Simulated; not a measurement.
# Ge2Lu, r2SCAN: a self-consistent calculation at fixed positions

Program: an electronic-structure code (development build), plane waves with its own PAW datasets. The cell is a known structure type with other elements put in, at an estimated volume, with no exact symmetry. It was generated, and needn't be a real material.

## Input

Lengths are in Å, energies in eV and positions fractional. Keys for the starting density, mixing and convergence are left out.

```yaml
crystal:
  lattice:
    - [3.97520148, 0.06393707, -0.08850665]
    - [-1.93222981, 3.37454896, 0.07659382]
    - [-0.09560534, 0.04033948, 4.13659326]
  atoms:
    - { symbol: Ge, position: [0.332647, 0.660249, 0.489791] }
    - { symbol: Ge, position: [0.664357, 0.316137, 0.508785] }
    - { symbol: Lu, position: [0.005899, 0.988386, 0.007897] }
kpoints:
  mp_grid: { grid: [5, 5, 4], shift: [0.0, 0.0, 0.5] }
magnetization:
  spin_polarized: false
scf:
  occupations: { method: fermi_dirac }
  lower_state_search: "off"
hamiltonian:
  pseudopotentials: { kind: paw }
  xc: r2scan
basis:
  ecutwfc: 500
```

## Result

- Free energy: -23349.8762 eV per cell, -7783.2921 eV per atom (its zero depends on the PAW datasets)
- Energy extrapolated to zero smearing: -23349.8579 eV per cell
- Valence electrons: 53
- k-points at the start of the run: 50
- Spin: not polarised

Electrons near each atom are the smooth valence density's integral over a sphere (radii in Å: Ge 1.40, Lu 1.40). The spheres may overlap, only waves up to 11 Å⁻¹ are summed, and the values aren't ionic charges.

| Atom | Electrons |
|---|---|
| Ge 1 | 13.50 |
| Ge 2 | 13.50 |
| Lu 3 | 22.92 |

Long-wave Fourier components of the smooth valence density, as the integral over the cell of the density times exp(-iG·r), in electrons:

| h k l | d, Å | Re | Im |
|---|---|---|---|
| 0 0 1 | 4.133 | -2.52 | -1.10 |
| 1 0 0 | 3.480 | 7.95 | -0.79 |
| 0 1 0 | 3.405 | 8.54 | 0.61 |
| 1 -1 0 | 3.382 | 7.32 | -1.31 |
| 1 0 -1 | 2.702 | 26.2 | 0.26 |
| 1 -1 -1 | 2.683 | 24.5 | -1.56 |
| 0 1 1 | 2.654 | 25.2 | 1.10 |
| 1 0 1 | 2.624 | 23.7 | -1.25 |
| 0 1 -1 | 2.602 | 22.9 | 2.43 |
| 1 -1 1 | 2.556 | 25.3 | -3.06 |
| 0 0 2 | 2.066 | 27.7 | -1.15 |
| 1 1 0 | 1.999 | 27.1 | 1.67 |
| 2 -1 0 | 1.985 | 26.8 | -2.63 |
| 1 -2 0 | 1.943 | 26.1 | -4.19 |

This state isn't known to be the ground state.
